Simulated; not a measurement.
# Pd4Ge8, a composed functional: a self-consistent calculation at fixed positions

Program: an electronic-structure code (development build), plane waves with its own PAW datasets. The cell is a known structure type with other elements put in, at an estimated volume. It was generated, and needn't be a real material.

## Input

Lengths are in Å, energies in eV and positions fractional. Keys for the starting density, mixing and convergence are left out.

```yaml
crystal:
  lattice:
    - [5.807405, 0.0, 0.0]
    - [0.0, 5.807405, 0.0]
    - [0.0, 0.0, 5.807405]
  atoms:
    - { symbol: Pd, position: [0.0, 0.0, 0.0] }
    - { symbol: Pd, position: [0.5, 0.0, 0.5] }
    - { symbol: Pd, position: [0.5, 0.5, 0.0] }
    - { symbol: Pd, position: [0.0, 0.5, 0.5] }
    - { symbol: Ge, position: [0.383, 0.383, 0.383] }
    - { symbol: Ge, position: [0.117, 0.617, 0.883] }
    - { symbol: Ge, position: [0.883, 0.117, 0.617] }
    - { symbol: Ge, position: [0.617, 0.883, 0.117] }
    - { symbol: Ge, position: [0.617, 0.617, 0.617] }
    - { symbol: Ge, position: [0.883, 0.383, 0.117] }
    - { symbol: Ge, position: [0.117, 0.883, 0.383] }
    - { symbol: Ge, position: [0.383, 0.117, 0.883] }
kpoints:
  mp_grid: { grid: [3, 3, 3], shift: [0.0, 0.0, 0.0] }
magnetization:
  spin_polarized: false
scf:
  occupations: { method: fermi_dirac }
  lower_state_search: "off"
hamiltonian:
  pseudopotentials: { kind: paw }
  xc: { exchange: r2scan, correlation: pbe }
basis:
  ecutwfc: 500
```

## Result

- Free energy: -62358.5894 eV per cell, -5196.5491 eV per atom (its zero depends on the PAW datasets)
- Energy extrapolated to zero smearing: -62358.5011 eV per cell
- Valence electrons: 184
- k-points at the start of the run: 4
- Spin: not polarised

Electrons near each atom are the smooth valence density's integral over a sphere (radii in Å: Pd 1.40, Ge 1.40). The spheres may overlap, only waves up to 11 Å⁻¹ are summed, and the values aren't ionic charges.

| Atom | Electrons |
|---|---|
| Pd 1 | 17.80 |
| Pd 2 | 17.80 |
| Pd 3 | 17.80 |
| Pd 4 | 17.80 |
| Ge 5 | 13.24 |
| Ge 6 | 13.24 |
| Ge 7 | 13.24 |
| Ge 8 | 13.24 |
| Ge 9 | 13.24 |
| Ge 10 | 13.24 |
| Ge 11 | 13.24 |
| Ge 12 | 13.24 |

Long-wave Fourier components of the smooth valence density, as its integral over the cell times exp(-iG·r), in electrons:

| h k l | d, Å | Re | Im |
|---|---|---|---|
| 1 1 1 | 3.353 | 17.0 | 0.00 |
| 1 1 -1 | 3.353 | 17.0 | 0.00 |
| 1 -1 1 | 3.353 | 17.0 | 0.00 |
| 1 -1 -1 | 3.353 | 17.0 | 0.00 |
| 0 0 2 | 2.904 | 53.2 | 0.00 |
| 0 2 0 | 2.904 | 53.2 | 0.00 |
| 2 0 0 | 2.904 | 53.2 | 0.00 |
| 0 2 1 | 2.597 | 47.1 | 0.00 |
| 0 2 -1 | 2.597 | -47.1 | 0.00 |
| 1 0 2 | 2.597 | 47.1 | 0.00 |
| 1 0 -2 | 2.597 | -47.1 | 0.00 |
| 2 1 0 | 2.597 | 47.1 | 0.00 |
| 2 -1 0 | 2.597 | -47.1 | 0.00 |
| 1 1 2 | 2.371 | -32.7 | 0.00 |

This state isn't known to be the ground state.
